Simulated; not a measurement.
# Ni6La3Si6, PBE: a self-consistent calculation at fixed positions

Program: an electronic-structure code (development build), plane waves with its own PAW datasets. The cell is a slab in vacuum. It was generated, and needn't be a real material.

## Input

Lengths are in Å, energies in eV and positions fractional. Keys for the starting density, mixing and convergence are left out.

```yaml
crystal:
  lattice:
    - [5.552083, 0.0, 0.0]
    - [1.46974, 3.751838, 0.0]
    - [0.0, 0.0, 22.410625]
  atoms:
    - { symbol: Ni, position: [0.620462, 0.699925, 0.060604] }
    - { symbol: Ni, position: [0.898832, 0.57372, 0.233506] }
    - { symbol: Ni, position: [0.231426, 0.393516, 0.384323] }
    - { symbol: Ni, position: [0.783892, 0.083585, 0.148876] }
    - { symbol: Ni, position: [0.076076, 0.955703, 0.308695] }
    - { symbol: Ni, position: [0.359586, 0.806805, 0.480202] }
    - { symbol: La, position: [0.029872, 0.977537, 0.024427] }
    - { symbol: La, position: [0.325459, 0.808006, 0.183988] }
    - { symbol: La, position: [0.654382, 0.657535, 0.357307] }
    - { symbol: Si, position: [0.395798, 0.249588, 0.084127] }
    - { symbol: Si, position: [0.722346, 0.170638, 0.254302] }
    - { symbol: Si, position: [0.009544, 0.997851, 0.412599] }
    - { symbol: Si, position: [0.972272, 0.470247, 0.134547] }
    - { symbol: Si, position: [0.295013, 0.338861, 0.29115] }
    - { symbol: Si, position: [0.600627, 0.180878, 0.463744] }
kpoints:
  mp_grid: { grid: [4, 5, 1], shift: [0.0, 0.0, 0.0] }
magnetization:
  spin_polarized: false
scf:
  occupations: { method: fermi_dirac }
  lower_state_search: "off"
hamiltonian:
  pseudopotentials: { kind: paw }
  xc: pbe
basis:
  ecutwfc: 420
```

## Result

- Free energy: -57609.2833 eV per cell, -3840.6189 eV per atom (its zero depends on the PAW datasets)
- Energy extrapolated to zero smearing: -57609.0822 eV per cell
- Valence electrons: 165
- k-points at the start of the run: 11
- Spin: not polarised

Electrons near each atom are the smooth valence density's integral over a sphere (radii in Å: Ni 1.38, La 1.40, Si 1.40). The spheres may overlap, only waves up to 11 Å⁻¹ are summed, and the values aren't ionic charges.

| Atom | Electrons |
|---|---|
| Ni 1 | 17.70 |
| Ni 2 | 18.07 |
| Ni 3 | 17.93 |
| Ni 4 | 18.00 |
| Ni 5 | 18.03 |
| Ni 6 | 17.43 |
| La 7 | 8.25 |
| La 8 | 8.39 |
| La 9 | 8.37 |
| Si 10 | 3.62 |
| Si 11 | 3.90 |
| Si 12 | 3.57 |
| Si 13 | 3.86 |
| Si 14 | 3.88 |
| Si 15 | 3.27 |

Long-wave Fourier components of the smooth valence density, as its integral over the cell times exp(-iG·r), in electrons:

| h k l | d, Å | Re | Im |
|---|---|---|---|
| 0 0 1 | 22.411 | -2.57 | -105 |
| 0 0 2 | 11.205 | -3.57 | 0.29 |
| 0 0 3 | 7.470 | 0.15 | -27.7 |
| 0 0 4 | 5.603 | 0.95 | -5.54 |
| 1 0 0 | 5.170 | 9.97 | -0.94 |
| 1 0 1 | 5.037 | 9.87 | 17.9 |
| 1 0 -1 | 5.037 | -1.43 | 58.1 |
| 1 0 2 | 4.694 | 3.58 | -4.88 |
| 1 0 -2 | 4.694 | -70.4 | -19.9 |
| 0 0 5 | 4.482 | -4.11 | -10.3 |
| 1 0 3 | 4.251 | 9.66 | 15.5 |
| 1 0 -3 | 4.251 | 20.7 | -35.9 |
| 1 0 4 | 3.799 | 7.01 | -4.39 |
| 1 0 -4 | 3.799 | -0.78 | -0.50 |

This state isn't known to be the ground state.
